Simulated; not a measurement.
# Sb4As2S4, PBE: a self-consistent calculation at fixed positions

Program: an electronic-structure code (development build), plane waves with its own PAW datasets. The cell is disordered. It was generated, and needn't be a real material.

## Input

Lengths are in Å, energies in eV and positions fractional. Keys for the starting density, mixing and convergence are left out.

```yaml
crystal:
  lattice:
    - [5.934582, 0.391543, -1.03673]
    - [-0.677197, 7.486355, 1.237198]
    - [0.029984, 0.060262, 5.454035]
  atoms:
    - { symbol: Sb, position: [0.703694, 0.781464, 0.335747] }
    - { symbol: Sb, position: [0.871353, 0.568449, 0.96297] }
    - { symbol: Sb, position: [0.531478, 0.917809, 0.770022] }
    - { symbol: Sb, position: [0.032484, 0.957309, 0.738873] }
    - { symbol: As, position: [0.697046, 0.26196, 0.478448] }
    - { symbol: As, position: [0.346598, 0.273499, 0.799574] }
    - { symbol: S, position: [0.794414, 0.184193, 0.02598] }
    - { symbol: S, position: [0.398637, 0.500187, 0.155457] }
    - { symbol: S, position: [0.257527, 0.658161, 0.505718] }
    - { symbol: S, position: [0.246272, 0.152064, 0.299523] }
kpoints:
  mp_grid: { grid: [3, 3, 4], shift: [0.5, 0.5, 0.0] }
magnetization:
  spin_polarized: false
scf:
  occupations: { method: fermi_dirac }
  lower_state_search: "off"
hamiltonian:
  pseudopotentials: { kind: paw }
  xc: pbe
basis:
  ecutwfc: 420
```

## Result

- Free energy: -39253.4520 eV per cell, -3925.3452 eV per atom (its zero depends on the PAW datasets)
- Energy extrapolated to zero smearing: -39253.3391 eV per cell
- Valence electrons: 114
- k-points at the start of the run: 19
- Spin: not polarised

Electrons near each atom are the smooth valence density's integral over a sphere (radii in Å: Sb 1.40, As 1.40, S 1.32). The spheres may overlap, only waves up to 11 Å⁻¹ are summed, and the values aren't ionic charges.

| Atom | Electrons |
|---|---|
| Sb 1 | 12.89 |
| Sb 2 | 12.83 |
| Sb 3 | 12.98 |
| Sb 4 | 12.94 |
| As 5 | 13.61 |
| As 6 | 13.60 |
| S 7 | 5.09 |
| S 8 | 5.04 |
| S 9 | 5.01 |
| S 10 | 5.03 |

Long-wave Fourier components of the smooth valence density, as its integral over the cell times exp(-iG·r), in electrons:

| h k l | d, Å | Re | Im |
|---|---|---|---|
| 0 1 0 | 7.501 | 9.05 | -3.09 |
| 1 0 0 | 5.952 | -9.44 | 14.9 |
| 0 0 1 | 5.304 | -1.47 | 18.4 |
| 0 1 1 | 4.717 | -3.94 | 17.5 |
| 1 -1 0 | 4.717 | 8.01 | -8.25 |
| 1 1 0 | 4.610 | -10.9 | 6.03 |
| 1 0 -1 | 4.316 | -5.04 | -4.69 |
| 0 1 -1 | 4.026 | -14.7 | -12.9 |
| 1 -1 -1 | 4.016 | -4.22 | -5.03 |
| 0 2 0 | 3.751 | -12.0 | 6.10 |
| 1 0 1 | 3.679 | 20.1 | -3.49 |
| 1 1 -1 | 3.516 | -11.5 | -1.38 |
| 1 1 1 | 3.444 | -20.4 | -5.70 |
| 0 2 1 | 3.336 | 5.21 | 5.11 |

This state isn't known to be the ground state.
